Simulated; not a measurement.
# Cs4B2As4, PBE: a self-consistent calculation at fixed positions

Program: an electronic-structure code (development build), plane waves with its own PAW datasets. The cell is a known structure type with other elements put in, then strained and with its atoms displaced. It was generated, and needn't be a real material.

## Input

Lengths are in Å, energies in eV and positions fractional. Keys for the starting density, mixing and convergence are left out.

```yaml
crystal:
  lattice:
    - [0.045688, -0.153136, 6.425206]
    - [7.177028, -3.770335, 3.354226]
    - [7.207558, 3.915552, -3.251571]
  atoms:
    - { symbol: Cs, position: [0.338436, 0.031922, 0.6893] }
    - { symbol: Cs, position: [0.7171, 0.954918, 0.341346] }
    - { symbol: Cs, position: [0.166955, 0.659766, 0.008776] }
    - { symbol: Cs, position: [0.881181, 0.292597, 0.009363] }
    - { symbol: B, position: [0.213182, 0.490307, 0.500977] }
    - { symbol: B, position: [0.758062, 0.505191, 0.519528] }
    - { symbol: As, position: [0.333246, 0.739994, 0.42804] }
    - { symbol: As, position: [0.664823, 0.258194, 0.558428] }
    - { symbol: As, position: [0.11343, 0.435928, 0.761012] }
    - { symbol: As, position: [0.806812, 0.572008, 0.242728] }
kpoints:
  mp_grid: { grid: [4, 3, 3], shift: [0.5, 0.0, 0.0] }
magnetization:
  spin_polarized: false
scf:
  occupations: { method: fermi_dirac }
  lower_state_search: "off"
hamiltonian:
  pseudopotentials: { kind: paw }
  xc: pbe
basis:
  ecutwfc: 420
```

## Result

- Free energy: -42418.5791 eV per cell, -4241.8579 eV per atom (its zero depends on the PAW datasets)
- Energy extrapolated to zero smearing: -42418.4489 eV per cell
- Valence electrons: 102
- k-points at the start of the run: 18
- Spin: not polarised

Electrons near each atom are the smooth valence density's integral over a sphere (radii in Å: Cs 1.40, B 1.15, As 1.40). The spheres may overlap, only waves up to 11 Å⁻¹ are summed, and the values aren't ionic charges.

| Atom | Electrons |
|---|---|
| Cs 1 | 6.70 |
| Cs 2 | 6.71 |
| Cs 3 | 6.70 |
| Cs 4 | 6.70 |
| B 5 | 2.20 |
| B 6 | 2.45 |
| As 7 | 13.89 |
| As 8 | 13.83 |
| As 9 | 14.02 |
| As 10 | 13.89 |

Long-wave Fourier components of the smooth valence density, as its integral over the cell times exp(-iG·r), in electrons:

| h k l | d, Å | Re | Im |
|---|---|---|---|
| 0 1 1 | 7.191 | 18.7 | -0.38 |
| 0 0 1 | 6.725 | -21.3 | -0.94 |
| 0 1 0 | 6.611 | -23.8 | 0.26 |
| 1 1 0 | 5.895 | -1.01 | -3.96 |
| 1 0 -1 | 5.829 | 0.40 | -6.41 |
| 1 1 -1 | 5.004 | -4.16 | 3.86 |
| 1 0 0 | 4.772 | 4.65 | 3.20 |
| 1 0 -2 | 4.111 | -23.1 | -2.52 |
| 1 2 0 | 4.103 | 17.2 | 4.26 |
| 0 1 2 | 4.082 | -10.1 | -1.35 |
| 1 1 1 | 4.021 | -22.4 | -6.48 |
| 0 2 1 | 4.006 | -5.95 | 0.78 |
| 1 -1 -1 | 3.932 | 18.8 | 8.96 |
| 1 2 1 | 3.869 | 1.89 | -1.71 |

This state isn't known to be the ground state.
